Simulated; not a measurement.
# Sb2Au2Na4, a composed functional: a self-consistent calculation at fixed positions

Program: an electronic-structure code (development build), plane waves with its own PAW datasets. The cell is a known structure type with other elements put in, at an estimated volume, with no exact symmetry. It was generated, and needn't be a real material.

## Input

Lengths are in Å, energies in eV and positions fractional. Keys for the starting density, mixing and convergence are left out.

```yaml
crystal:
  lattice:
    - [4.69344551, 3.825286, 0.02969413]
    - [4.64906596, -3.77082869, -0.01508928]
    - [-0.00919343, -0.03459125, -5.87679984]
  atoms:
    - { symbol: Sb, position: [0.225618, 0.766529, 0.751131] }
    - { symbol: Sb, position: [0.822866, 0.209543, 0.23329] }
    - { symbol: Au, position: [0.488049, 0.479854, 0.961453] }
    - { symbol: Au, position: [0.492252, 0.505645, 0.467829] }
    - { symbol: Na, position: [0.646094, 0.872467, 0.792383] }
    - { symbol: Na, position: [0.372405, 0.011738, 0.200028] }
    - { symbol: Na, position: [0.01413, 0.631786, 0.208724] }
    - { symbol: Na, position: [0.981527, 0.295124, 0.764525] }
kpoints:
  mp_grid: { grid: [3, 3, 3], shift: [0.5, 0.0, 0.5] }
magnetization:
  spin_polarized: false
scf:
  occupations: { method: cold, width: 0.0725 }
  lower_state_search: "off"
hamiltonian:
  pseudopotentials: { kind: paw }
  xc:
    exchange: { pbe: { weight: 1.0, kappa: 1.292, mu: 0.1132 } }
    correlation: pbe
basis:
  ecutwfc: 420
```

## Result

- Free energy: -44630.7486 eV per cell, -5578.8436 eV per atom (its zero depends on the PAW datasets)
- Energy extrapolated to zero smearing: -44630.7486 eV per cell
- Valence electrons: 104
- k-points at the start of the run: 14
- Spin: not polarised

Electrons near each atom are the smooth valence density's integral over a sphere (radii in Å: Sb 1.40, Au 1.40, Na 1.40). The spheres may overlap, only waves up to 11 Å⁻¹ are summed, and the values aren't ionic charges.

| Atom | Electrons |
|---|---|
| Sb 1 | 13.37 |
| Sb 2 | 13.15 |
| Au 3 | 17.96 |
| Au 4 | 17.83 |
| Na 5 | 8.33 |
| Na 6 | 8.24 |
| Na 7 | 8.27 |
| Na 8 | 8.26 |

Long-wave Fourier components of the smooth valence density, as the integral over the cell of the density times exp(-iG·r), in electrons:

| h k l | d, Å | Re | Im |
|---|---|---|---|
| 1 0 0 | 5.927 | -20.0 | -2.39 |
| 0 0 1 | 5.877 | 8.70 | 1.04 |
| 0 1 0 | 5.860 | -22.6 | 2.20 |
| 1 1 0 | 4.671 | 34.6 | -4.21 |
| 1 0 -1 | 4.196 | -8.45 | 3.45 |
| 0 1 1 | 4.164 | -11.9 | -2.82 |
| 1 0 1 | 4.150 | 9.33 | -2.62 |
| 0 1 -1 | 4.135 | 17.2 | 0.06 |
| 1 -1 0 | 3.798 | -2.26 | 8.12 |
| 1 1 -1 | 3.662 | -7.98 | -0.20 |
| 1 1 1 | 3.651 | 0.03 | 3.77 |
| 1 -1 -1 | 3.207 | 9.61 | -7.23 |
| 1 -1 1 | 3.173 | -16.7 | 4.41 |
| 2 0 0 | 2.964 | 20.3 | 7.80 |

This state isn't known to be the ground state.
